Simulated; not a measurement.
# BaPtSi3, PBE: a self-consistent calculation at fixed positions

Program: an electronic-structure code (development build), plane waves with its own PAW datasets. The cell is a known structure type with other elements put in, at an estimated volume. It was generated, and needn't be a real material.

## Input

Lengths are in Å, energies in eV and positions fractional. Keys for the starting density, mixing and convergence are left out.

```yaml
crystal:
  lattice:
    - [0.0, 4.435412, 0.0]
    - [4.435412, 0.0, 0.0]
    - [2.217706, 2.217706, -4.973316]
  atoms:
    - { symbol: Ba, position: [0.0, 0.0, 0.0] }
    - { symbol: Pt, position: [0.6479, 0.6479, 0.7042] }
    - { symbol: Si, position: [0.4004, 0.4004, 0.1992] }
    - { symbol: Si, position: [0.7537, 0.2537, 0.4926] }
    - { symbol: Si, position: [0.2537, 0.7537, 0.4926] }
kpoints:
  mp_grid: { grid: [5, 5, 4], shift: [0.0, 0.0, 0.0] }
magnetization:
  spin_polarized: false
scf:
  occupations: { method: gaussian, width: 0.0606 }
  lower_state_search: "off"
hamiltonian:
  pseudopotentials: { kind: paw }
  xc: pbe
basis:
  ecutwfc: 420
```

## Result

- Free energy: -20383.0474 eV per cell, -4076.6095 eV per atom (its zero depends on the PAW datasets)
- Energy extrapolated to zero smearing: -20383.0444 eV per cell
- Valence electrons: 40
- k-points at the start of the run: 33
- Spin: not polarised

Electrons near each atom are the smooth valence density's integral over a sphere (radii in Å: Ba 1.40, Pt 1.40, Si 1.40). The spheres may overlap, only waves up to 11 Å⁻¹ are summed, and the values aren't ionic charges.

| Atom | Electrons |
|---|---|
| Ba 1 | 7.48 |
| Pt 2 | 17.26 |
| Si 3 | 3.36 |
| Si 4 | 3.41 |
| Si 5 | 3.41 |

Long-wave Fourier components of the smooth valence density, as its integral over the cell times exp(-iG·r), in electrons:

| h k l | d, Å | Re | Im |
|---|---|---|---|
| 0 0 1 | 4.973 | -1.89 | 11.6 |
| 0 1 0 | 4.051 | -4.37 | 9.68 |
| 0 1 1 | 4.051 | -4.36 | -9.68 |
| 1 0 0 | 4.051 | -4.37 | 9.68 |
| 1 0 1 | 4.051 | -4.36 | -9.68 |
| 1 1 1 | 3.136 | 13.7 | 0.00 |
| 1 -1 0 | 3.136 | 13.7 | 0.00 |
| 0 1 2 | 2.656 | 11.8 | -2.62 |
| 0 1 -1 | 2.656 | 11.8 | 2.61 |
| 1 0 2 | 2.656 | 11.8 | -2.62 |
| 1 0 -1 | 2.656 | 11.8 | 2.61 |
| 1 1 0 | 2.653 | 1.45 | -8.54 |
| 1 1 2 | 2.653 | 1.45 | 8.55 |
| 1 -1 1 | 2.653 | 1.45 | 8.54 |

This state isn't known to be the ground state.
